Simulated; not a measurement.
# Rb2La2Sb2, PBE: a self-consistent calculation at fixed positions

Program: an electronic-structure code (development build), plane waves with its own PAW datasets. The cell is a known structure type with other elements put in, then strained and with its atoms displaced. It was generated, and needn't be a real material.

## Input

Lengths are in Å, energies in eV and positions fractional. Keys for the starting density, mixing and convergence are left out.

```yaml
crystal:
  lattice:
    - [5.484923, -0.0079, -0.003828]
    - [-2.749303, 4.769973, -0.004032]
    - [-0.006209, -0.011138, 8.941309]
  atoms:
    - { symbol: Rb, position: [0.338341, 0.645089, 0.006422] }
    - { symbol: Rb, position: [0.648247, 0.379251, 0.530766] }
    - { symbol: La, position: [0.046623, 0.007939, 0.168177] }
    - { symbol: La, position: [0.008415, 0.007121, 0.683673] }
    - { symbol: Sb, position: [0.375406, 0.672923, 0.385766] }
    - { symbol: Sb, position: [0.684445, 0.323228, 0.877357] }
kpoints:
  mp_grid: { grid: [4, 4, 2], shift: [0.5, 0.5, 0.0] }
magnetization:
  spin_polarized: false
scf:
  occupations: { method: gaussian, width: 0.0234 }
  lower_state_search: "off"
hamiltonian:
  pseudopotentials: { kind: paw }
  xc: pbe
basis:
  ecutwfc: 420
```

## Result

- Free energy: -32003.9528 eV per cell, -5333.9921 eV per atom (its zero depends on the PAW datasets)
- Energy extrapolated to zero smearing: -32003.9518 eV per cell
- Valence electrons: 70
- k-points at the start of the run: 16
- Spin: not polarised

Electrons near each atom are the smooth valence density's integral over a sphere (radii in Å: Rb 1.40, La 1.40, Sb 1.40). The spheres may overlap, only waves up to 11 Å⁻¹ are summed, and the values aren't ionic charges.

| Atom | Electrons |
|---|---|
| Rb 1 | 7.55 |
| Rb 2 | 7.59 |
| La 3 | 8.11 |
| La 4 | 8.14 |
| Sb 5 | 13.09 |
| Sb 6 | 13.12 |

Long-wave Fourier components of the smooth valence density, as its integral over the cell times exp(-iG·r), in electrons:

| h k l | d, Å | Re | Im |
|---|---|---|---|
| 0 0 1 | 8.941 | 0.48 | 2.20 |
| 0 1 0 | 4.766 | -5.50 | -0.15 |
| 1 -1 0 | 4.760 | -0.56 | 0.20 |
| 1 0 0 | 4.748 | -6.85 | -0.13 |
| 0 0 2 | 4.471 | 5.73 | 10.2 |
| 0 1 -1 | 4.210 | -13.0 | -5.98 |
| 1 -1 1 | 4.202 | 9.58 | -6.46 |
| 1 -1 -1 | 4.202 | -16.7 | -1.52 |
| 0 1 1 | 4.202 | 16.0 | -6.76 |
| 1 0 -1 | 4.198 | 18.3 | 1.11 |
| 1 0 1 | 4.189 | -11.2 | 5.30 |
| 0 1 -2 | 3.265 | -10.8 | 16.0 |
| 1 0 -2 | 3.259 | -8.83 | 15.8 |
| 1 -1 2 | 3.259 | -11.9 | -13.8 |

This state isn't known to be the ground state.
